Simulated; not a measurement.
# O5NdBaCo2, r2SCAN: a self-consistent calculation at fixed positions

Program: an electronic-structure code (development build), plane waves with its own PAW datasets. The cell is strained, with displaced atoms. It was generated, and needn't be a real material.

## Input

Lengths are in Å, energies in eV and positions fractional. Keys for the starting density, mixing and convergence are left out.

```yaml
crystal:
  lattice:
    - [4.039361, -0.028641, 0.034651]
    - [-0.028421, 4.026429, 0.052405]
    - [0.065899, 0.100436, 7.458488]
  atoms:
    - { symbol: O, position: [0.071612, 0.05127, 0.490472], spin: 0.0 }
    - { symbol: O, position: [0.50705, 0.994886, 0.193146], spin: 0.0 }
    - { symbol: O, position: [0.557696, 0.033947, 0.815325], spin: 0.0 }
    - { symbol: O, position: [0.955681, 0.519483, 0.18791], spin: 0.0 }
    - { symbol: O, position: [0.974231, 0.521809, 0.812448], spin: 0.0 }
    - { symbol: Nd, position: [0.53591, 0.53805, 0.010995], spin: 3.0 }
    - { symbol: Ba, position: [0.43087, 0.508351, 0.507126], spin: 0.0 }
    - { symbol: Co, position: [0.971248, 0.081049, 0.278473], spin: 3.0 }
    - { symbol: Co, position: [0.035881, 0.986698, 0.764261], spin: 3.0 }
kpoints:
  mp_grid: { grid: [5, 5, 3], shift: [0.5, 0.0, 0.0] }
magnetization:
  spin_polarized: true
scf:
  occupations: { method: fermi_dirac }
hamiltonian:
  pseudopotentials: { kind: paw }
  xc: r2scan
basis:
  ecutwfc: 500
```

## Result

- Free energy: -26421.5334 eV per cell, -2935.7259 eV per atom (its zero depends on the PAW datasets)
- Energy extrapolated to zero smearing: -26421.4963 eV per cell
- Valence electrons: 88
- k-points at the start of the run: 38
- Spin: collinear
- Total spin moment of the cell: about 2.0 μB

Electrons near each atom are the smooth valence density's integral over a sphere (radii in Å: O 0.95, Nd 1.40, Ba 1.40, Co 1.39). The spheres may overlap, only waves up to 11 Å⁻¹ are summed, and the values aren't ionic charges. The spin moments are the program's own, from other spheres that don't overlap.

| Atom | Electrons | Spin moment, μB |
|---|---|---|
| O 1 | 5.89 | -0.22 |
| O 2 | 5.68 | -0.25 |
| O 3 | 5.68 | 0.08 |
| O 4 | 5.74 | -0.23 |
| O 5 | 5.71 | 0.08 |
| Nd 6 | 11.63 | 2.79 |
| Ba 7 | 7.47 | 0.00 |
| Co 8 | 17.47 | -2.42 |
| Co 9 | 16.66 | 2.23 |

Long-wave Fourier components of the smooth valence density, as the integral over the cell of the density times exp(-iG·r), in electrons:

| h k l | d, Å | Re | Im |
|---|---|---|---|
| 0 0 1 | 7.456 | 5.51 | -0.71 |
| 1 0 0 | 4.039 | 18.7 | 1.22 |
| 0 1 0 | 4.025 | 17.2 | -4.50 |
| 0 0 2 | 3.728 | -22.8 | 6.64 |
| 0 1 1 | 3.582 | -15.4 | 6.33 |
| 1 0 1 | 3.578 | -4.67 | 7.46 |
| 1 0 -1 | 3.525 | -13.7 | 6.01 |
| 0 1 -1 | 3.503 | -2.43 | 2.88 |
| 1 -1 0 | 2.872 | 17.1 | 2.97 |
| 1 1 0 | 2.830 | 18.0 | -8.61 |
| 0 1 2 | 2.772 | -23.1 | 11.9 |
| 1 0 2 | 2.764 | -27.5 | 3.97 |
| 1 0 -2 | 2.715 | -25.8 | -11.1 |
| 0 1 -2 | 2.699 | -28.4 | -3.17 |

This state isn't known to be the ground state. An open f shell has many self-consistent states, and a run often ends in a higher one.
